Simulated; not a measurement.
# LiGdF2, PBE: a self-consistent calculation at fixed positions

Program: an electronic-structure code (development build), plane waves with its own PAW datasets. The cell is a known structure type with other elements put in, then strained and with its atoms displaced. It was generated, and needn't be a real material.

## Input

Lengths are in Å, energies in eV and positions fractional. Keys for the starting density, mixing and convergence are left out.

```yaml
crystal:
  lattice:
    - [1.654664, 2.867023, -3.2e-05]
    - [-1.656058, 2.867828, -0.000269]
    - [0.000859, -1.911907, 5.508041]
  atoms:
    - { symbol: Li, position: [0.507228, 0.555124, 0.478766] }
    - { symbol: Gd, position: [0.899212, 0.091375, 0.929224] }
    - { symbol: F, position: [0.244093, 0.324767, 0.779263] }
    - { symbol: F, position: [0.709632, 0.649401, 0.214882] }
kpoints:
  mp_grid: { grid: [6, 6, 3], shift: [0.5, 0.5, 0.5] }
magnetization:
  spin_polarized: false
scf:
  occupations: { method: fermi_dirac }
  lower_state_search: "off"
hamiltonian:
  pseudopotentials: { kind: paw }
  xc: pbe
basis:
  ecutwfc: 420
```

## Result

- Free energy: -11148.5202 eV per cell, -2787.1300 eV per atom (its zero depends on the PAW datasets)
- Energy extrapolated to zero smearing: -11148.1886 eV per cell
- Valence electrons: 35
- k-points at the start of the run: 54
- Spin: not polarised

Electrons near each atom are the smooth valence density's integral over a sphere (radii in Å: Li 1.40, Gd 1.40, F 0.96). The spheres may overlap, only waves up to 11 Å⁻¹ are summed, and the values aren't ionic charges.

| Atom | Electrons |
|---|---|
| Li 1 | 2.73 |
| Gd 2 | 16.65 |
| F 3 | 6.89 |
| F 4 | 6.74 |

Long-wave Fourier components of the smooth valence density, as its integral over the cell times exp(-iG·r), in electrons:

| h k l | d, Å | Re | Im |
|---|---|---|---|
| 0 0 1 | 5.508 | 13.7 | 6.18 |
| 0 1 0 | 2.825 | 1.36 | -5.22 |
| 1 1 -1 | 2.825 | 12.4 | -2.07 |
| 1 0 0 | 2.825 | 5.21 | 6.00 |
| 0 0 2 | 2.754 | -1.62 | 7.86 |
| 0 1 -1 | 2.709 | -2.96 | -9.69 |
| 1 1 0 | 2.709 | 3.39 | -1.98 |
| 1 0 -1 | 2.708 | 1.08 | 0.22 |
| 1 1 -2 | 2.356 | 15.7 | -5.43 |
| 0 1 1 | 2.356 | 16.6 | -0.69 |
| 1 0 1 | 2.355 | 14.3 | 8.94 |
| 0 1 -2 | 2.166 | 0.89 | -6.53 |
| 1 1 1 | 2.166 | -1.32 | 2.40 |
| 1 0 -2 | 2.165 | 3.28 | -1.70 |

This state isn't known to be the ground state.
